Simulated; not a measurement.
# EuCd, PBE: a self-consistent calculation at fixed positions

Program: an electronic-structure code (development build), plane waves with its own PAW datasets. The cell is a known structure type with other elements put in, at an estimated volume. It was generated, and needn't be a real material.

## Input

Lengths are in Å, energies in eV and positions fractional. Keys for the starting density, mixing and convergence are left out.

```yaml
crystal:
  lattice:
    - [0.0, 3.1078, 3.1078]
    - [3.1078, 0.0, 3.1078]
    - [3.1078, 3.1078, 0.0]
  atoms:
    - { symbol: Eu, position: [0.0, 0.0, 0.0] }
    - { symbol: Cd, position: [0.5, 0.5, 0.5] }
kpoints:
  mp_grid: { grid: [5, 5, 5], shift: [0.0, 0.0, 0.0] }
magnetization:
  spin_polarized: false
scf:
  occupations: { method: fermi_dirac }
  lower_state_search: "off"
hamiltonian:
  pseudopotentials: { kind: paw }
  xc: pbe
basis:
  ecutwfc: 420
```

## Result

- Free energy: -17014.2207 eV per cell, -8507.1103 eV per atom (its zero depends on the PAW datasets)
- Energy extrapolated to zero smearing: -17013.7530 eV per cell
- Valence electrons: 37
- k-points at the start of the run: 10
- Spin: not polarised

Electrons near each atom are the smooth valence density's integral over a sphere (radii in Å: Eu 1.40, Cd 1.40). The spheres may overlap, only waves up to 11 Å⁻¹ are summed, and the values aren't ionic charges.

| Atom | Electrons |
|---|---|
| Eu 1 | 14.72 |
| Cd 2 | 18.87 |

Long-wave Fourier components of the smooth valence density, as its integral over the cell times exp(-iG·r), in electrons:

| h k l | d, Å | Re | Im |
|---|---|---|---|
| 0 1 0 | 3.589 | -3.91 | 0.00 |
| 1 0 0 | 3.589 | -3.91 | 0.00 |
| 0 0 1 | 3.589 | -3.91 | 0.00 |
| 1 1 1 | 3.589 | -3.91 | 0.00 |
| 0 1 1 | 3.108 | 23.6 | 0.00 |
| 1 0 1 | 3.108 | 23.6 | 0.00 |
| 1 1 0 | 3.108 | 23.6 | 0.00 |
| 1 -1 0 | 2.197 | 17.2 | 0.00 |
| 0 1 -1 | 2.197 | 17.2 | 0.00 |
| 1 0 -1 | 2.197 | 17.2 | 0.00 |
| 1 1 2 | 2.197 | 17.2 | 0.00 |
| 1 2 1 | 2.197 | 17.2 | 0.00 |
| 2 1 1 | 2.197 | 17.2 | 0.00 |
| 1 -1 1 | 1.874 | -3.09 | 0.00 |

This state isn't known to be the ground state.
